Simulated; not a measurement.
# Pb4Ti2, PBE0: a self-consistent calculation at fixed positions

Program: an electronic-structure code (development build), plane waves with its own PAW datasets. The cell is a known structure type with other elements put in, at an estimated volume. It was generated, and needn't be a real material.

## Input

Lengths are in Å, energies in eV and positions fractional. Keys for the starting density, mixing and convergence are left out.

```yaml
crystal:
  lattice:
    - [-3.459994, 3.459994, 3.022559]
    - [3.459994, -3.459994, 3.022559]
    - [3.459994, 3.459994, -3.022559]
  atoms:
    - { symbol: Pb, position: [0.65156, 0.15156, 0.80312] }
    - { symbol: Pb, position: [0.15156, 0.34844, 0.5] }
    - { symbol: Pb, position: [0.34844, 0.84844, 0.19688] }
    - { symbol: Pb, position: [0.84844, 0.65156, 0.5] }
    - { symbol: Ti, position: [0.25, 0.25, 0.0] }
    - { symbol: Ti, position: [0.75, 0.75, 0.0] }
kpoints:
  mp_grid: { grid: [2, 2, 2], shift: [0, 0, 0] }
magnetization:
  spin_polarized: false
scf:
  occupations: { method: gaussian, width: 0.0202 }
hamiltonian:
  pseudopotentials: { kind: paw }
  xc: pbe0
basis:
  ecutwfc: 420
```

## Result

The hybrid ran on the mesh above. Its free energy and density were then corrected to a 4×4×4 mesh, by adding the change that a PBE run showed between the two meshes.

- Free energy: -52625.6985 eV per cell, -8770.9498 eV per atom (its zero depends on the PAW datasets)
- Valence electrons: 80
- k-points at the start of the run: 4
- Spin: not polarised

Electrons near each atom are the smooth valence density's integral over a sphere (radii in Å: Pb 1.40, Ti 1.40). The spheres may overlap, only waves up to 11 Å⁻¹ are summed, and the values aren't ionic charges.

| Atom | Electrons |
|---|---|
| Pb 1 | 12.10 |
| Pb 2 | 12.10 |
| Pb 3 | 12.10 |
| Pb 4 | 12.10 |
| Ti 5 | 10.66 |
| Ti 6 | 10.66 |

Long-wave Fourier components of the smooth valence density, as its integral over the cell times exp(-iG·r), in electrons:

| h k l | d, Å | Re | Im |
|---|---|---|---|
| 0 0 1 | 4.893 | 4.87 | 0.00 |
| 1 -1 0 | 4.893 | 4.87 | 0.00 |
| 1 -1 1 | 3.460 | 4.79 | 0.00 |
| 1 -1 -1 | 3.460 | 4.79 | 0.00 |
| 1 1 -1 | 3.023 | 16.0 | 0.00 |
| 0 1 1 | 2.755 | 20.9 | 0.00 |
| 0 1 -2 | 2.755 | -20.9 | 0.00 |
| 1 0 1 | 2.755 | -20.9 | 0.00 |
| 1 0 -2 | 2.755 | 20.9 | 0.00 |
| 1 -2 0 | 2.755 | -20.9 | 0.00 |
| 1 -2 1 | 2.755 | 20.9 | 0.00 |
| 2 -1 0 | 2.755 | 20.9 | 0.00 |
| 2 -1 -1 | 2.755 | -20.9 | 0.00 |
| 0 2 -1 | 2.571 | -20.8 | 0.00 |

This state isn't known to be the ground state.
